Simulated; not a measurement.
# Co2N2, PBE +U: a self-consistent calculation at fixed positions

Program: an electronic-structure code (development build), plane waves with its own PAW datasets. The cell is a known structure type with other elements put in, at an estimated volume. It was generated, and needn't be a real material.

## Input

Lengths are in Å, energies in eV and positions fractional. Keys for the starting density, mixing and convergence are left out.

```yaml
crystal:
  lattice:
    - [4.1660591, 2.08302955, 2.08302955]
    - [2.08302955, 4.1660591, 2.08302955]
    - [2.08302955, 2.08302955, 4.1660591]
  atoms:
    - { symbol: Co, position: [0.0, 0.0, 0.0], spin: 2.8 }
    - { symbol: Co, position: [0.5, 0.5, 0.5], spin: -2.8 }
    - { symbol: "N", position: [0.25, 0.25, 0.25] }
    - { symbol: "N", position: [0.75, 0.75, 0.75] }
  symmetry: { detect: false, time_reversal: true }
kpoints:
  mp_grid: { grid: [7, 7, 7], shift: [0.5, 0.5, 0.5] }
magnetization:
  spin_polarized: true
scf:
  occupations: { method: fermi_dirac, width: 0.0894 }
hamiltonian:
  pseudopotentials: { kind: paw }
  xc: pbe
  hubbard:
    projectors: all-electron-ortho-atomic
    sites: [{ species: Co, l: d, u_eff: 6.87 }]
basis:
  ecutwfc: 420
```

## Result

- Free energy: -11012.1122 eV per cell, -2753.0281 eV per atom (its zero depends on the PAW datasets)
- Energy extrapolated to zero smearing: -11012.0999 eV per cell
- Valence electrons: 44
- k-points at the start of the run: 172
- Spin: collinear
- Total spin moment of the cell: about -4.0 μB

Electrons near each atom are the smooth valence density's integral over a sphere (radii in Å: Co 1.39, N 1.02). The spheres may overlap, only waves up to 11 Å⁻¹ are summed, and the values aren't ionic charges. The spin moments are the program's own, from other spheres that don't overlap.

| Atom | Electrons | Spin moment, μB |
|---|---|---|
| Co 1 | 16.92 | -2.33 |
| Co 2 | 16.92 | -2.33 |
| N 3 | 4.88 | 0.42 |
| N 4 | 4.88 | 0.42 |

Long-wave Fourier components of the smooth valence density, as its integral over the cell times exp(-iG·r), in electrons:

| h k l | d, Å | Re | Im |
|---|---|---|---|
| 0 1 0 | 2.512 | -0.04 | 0.00 |
| 0 0 1 | 2.512 | -0.06 | 0.00 |
| 1 0 0 | 2.512 | -0.04 | 0.00 |
| 2 2 2 | 2.405 | 16.5 | 0.00 |
| 0 1 1 | 2.405 | 16.5 | 0.00 |
| 1 0 1 | 2.405 | 16.5 | 0.00 |
| 1 1 0 | 2.405 | 16.5 | 0.00 |
| 1 1 2 | 2.083 | 24.1 | 0.00 |
| 1 2 1 | 2.083 | 24.1 | 0.00 |
| 2 1 1 | 2.083 | 24.1 | 0.00 |
| 1 2 2 | 1.911 | 0.10 | 0.00 |
| 2 1 2 | 1.911 | 0.10 | 0.00 |
| 2 3 2 | 1.603 | 0.02 | 0.00 |
| 2 2 3 | 1.603 | 0.13 | 0.00 |

This state isn't known to be the ground state.
